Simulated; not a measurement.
# Cs2Cl6AgSb, a composed functional: a self-consistent calculation at fixed positions

Program: an electronic-structure code (development build), plane waves with its own PAW datasets. The cell is a crystal's, with a point defect. It was generated, and needn't be a real material.

## Input

Lengths are in Å, energies in eV and positions fractional. Keys for the starting density, mixing and convergence are left out.

```yaml
crystal:
  lattice:
    - [0.107867, 5.089118, 5.097527]
    - [5.279906, 0.003439, 5.201956]
    - [5.420114, 5.333755, -0.13677]
  atoms:
    - { symbol: Cs, position: [0.276875, 0.213255, 0.245846] }
    - { symbol: Cs, position: [0.813921, 0.700632, 0.75813] }
    - { symbol: Cl, position: [0.004234, 0.978732, 0.039439] }
    - { symbol: Ag, position: [0.486426, 0.563938, 0.470124] }
    - { symbol: Sb, position: [0.78021, 0.255577, 0.227969] }
    - { symbol: Cl, position: [0.284787, 0.801233, 0.186359] }
    - { symbol: Cl, position: [0.261577, 0.720331, 0.753624] }
    - { symbol: Cl, position: [0.75552, 0.199989, 0.802198] }
    - { symbol: Cl, position: [0.228012, 0.23756, 0.771676] }
    - { symbol: Cl, position: [0.717982, 0.752377, 0.252004] }
kpoints:
  mp_grid: { grid: [3, 3, 3], shift: [0.0, 0.5, 0.5] }
magnetization:
  spin_polarized: false
scf:
  occupations: { method: fermi_dirac }
  lower_state_search: "off"
hamiltonian:
  pseudopotentials: { kind: paw }
  xc: { exchange: { b88: 0.75, rpw86: 0.25 }, correlation: lyp }
total_charge: 2
basis:
  ecutwfc: 420
```

## Result

- Free energy: -32055.7224 eV per cell, -3205.5722 eV per atom (its zero depends on the PAW datasets)
- Energy extrapolated to zero smearing: -32055.6126 eV per cell
- Valence electrons: 92
- k-points at the start of the run: 14
- Spin: not polarised

Electrons near each atom are the smooth valence density's integral over a sphere (radii in Å: Cs 1.40, Cl 1.28, Ag 1.40, Sb 1.40). The spheres may overlap, only waves up to 11 Å⁻¹ are summed, and the values aren't ionic charges.

| Atom | Electrons |
|---|---|
| Cs 1 | 6.64 |
| Cs 2 | 6.64 |
| Cl 3 | 6.08 |
| Ag 4 | 18.05 |
| Sb 5 | 12.71 |
| Cl 6 | 6.11 |
| Cl 7 | 6.12 |
| Cl 8 | 6.00 |
| Cl 9 | 6.03 |
| Cl 10 | 6.21 |

Long-wave Fourier components of the smooth valence density, as its integral over the cell times exp(-iG·r), in electrons:

| h k l | d, Å | Re | Im |
|---|---|---|---|
| 0 0 1 | 6.252 | -3.65 | -10.8 |
| 1 1 1 | 6.037 | -15.3 | -5.04 |
| 0 1 0 | 6.035 | -7.66 | 0.50 |
| 1 0 0 | 5.874 | -9.09 | 4.38 |
| 0 1 1 | 5.292 | 14.5 | -9.45 |
| 1 1 0 | 5.214 | 25.1 | -9.90 |
| 1 0 1 | 5.201 | 27.3 | 7.28 |
| 1 1 2 | 3.800 | 12.5 | -0.99 |
| 0 1 -1 | 3.770 | 22.9 | -5.56 |
| 1 0 -1 | 3.722 | 11.5 | -2.70 |
| 1 2 1 | 3.706 | 9.69 | -7.42 |
| 1 -1 0 | 3.625 | 9.51 | 6.56 |
| 2 1 1 | 3.600 | 23.0 | -7.02 |
| 0 1 2 | 3.242 | -8.08 | 4.07 |

This state isn't known to be the ground state.
